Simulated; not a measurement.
# Sb2Cd2Br2S4, r2SCAN: a self-consistent calculation at fixed positions

Program: an electronic-structure code (development build), plane waves with its own PAW datasets. The cell is a crystal's, with a point defect. It was generated, and needn't be a real material.

## Input

Lengths are in Å, energies in eV and positions fractional. Keys for the starting density, mixing and convergence are left out.

```yaml
crystal:
  lattice:
    - [0.105359, 4.050701, -0.011556]
    - [6.52839, -1.851967, -0.043432]
    - [0.26387, 0.033411, -9.779445]
  atoms:
    - { symbol: Sb, position: [0.287017, 0.566563, 0.307795] }
    - { symbol: Cd, position: [0.695329, 0.432699, 0.701299] }
    - { symbol: Cd, position: [0.989415, 0.007078, 0.009706] }
    - { symbol: Sb, position: [0.006476, 0.994958, 0.498393] }
    - { symbol: Br, position: [0.368088, 0.730713, 0.918995] }
    - { symbol: Br, position: [0.641309, 0.262929, 0.075914] }
    - { symbol: S, position: [0.362699, 0.72014, 0.560552] }
    - { symbol: S, position: [0.654497, 0.29226, 0.453359] }
    - { symbol: S, position: [0.9343, 0.842177, 0.274449] }
    - { symbol: S, position: [0.090512, 0.175035, 0.733758] }
kpoints:
  mp_grid: { grid: [5, 3, 2], shift: [0.0, 0.0, 0.5] }
magnetization:
  spin_polarized: false
scf:
  occupations: { method: fermi_dirac }
  lower_state_search: "off"
hamiltonian:
  pseudopotentials: { kind: paw }
  xc: r2scan
basis:
  ecutwfc: 500
```

## Result

- Free energy: -38747.9570 eV per cell, -3874.7957 eV per atom (its zero depends on the PAW datasets)
- Energy extrapolated to zero smearing: -38747.9508 eV per cell
- Valence electrons: 108
- k-points at the start of the run: 15
- Spin: not polarised

Electrons near each atom are the smooth valence density's integral over a sphere (radii in Å: Sb 1.40, Cd 1.40, Br 1.40, S 1.32). The spheres may overlap, only waves up to 11 Å⁻¹ are summed, and the values aren't ionic charges.

| Atom | Electrons |
|---|---|
| Sb 1 | 12.74 |
| Cd 2 | 18.52 |
| Cd 3 | 18.53 |
| Sb 4 | 12.93 |
| Br 5 | 6.05 |
| Br 6 | 6.11 |
| S 7 | 5.23 |
| S 8 | 5.23 |
| S 9 | 5.37 |
| S 10 | 5.28 |

Long-wave Fourier components of the smooth valence density, as the integral over the cell of the density times exp(-iG·r), in electrons:

| h k l | d, Å | Re | Im |
|---|---|---|---|
| 0 0 1 | 9.777 | -6.16 | 4.55 |
| 0 1 0 | 6.571 | 4.35 | -2.91 |
| 0 1 1 | 5.542 | 25.7 | -7.18 |
| 0 1 -1 | 5.369 | 2.82 | 5.31 |
| 0 0 2 | 4.888 | 9.81 | -3.65 |
| 0 1 2 | 3.988 | 28.5 | 1.64 |
| 1 0 0 | 3.925 | 14.8 | 4.85 |
| 0 1 -2 | 3.859 | 49.4 | 1.29 |
| 1 -1 0 | 3.812 | 18.3 | -3.92 |
| 1 0 1 | 3.662 | -8.81 | -3.83 |
| 1 0 -1 | 3.624 | 20.5 | 4.72 |
| 1 -1 -1 | 3.558 | -10.9 | 4.07 |
| 1 -1 1 | 3.545 | 19.9 | 3.30 |
| 0 2 0 | 3.285 | 24.2 | 3.52 |

This state isn't known to be the ground state.
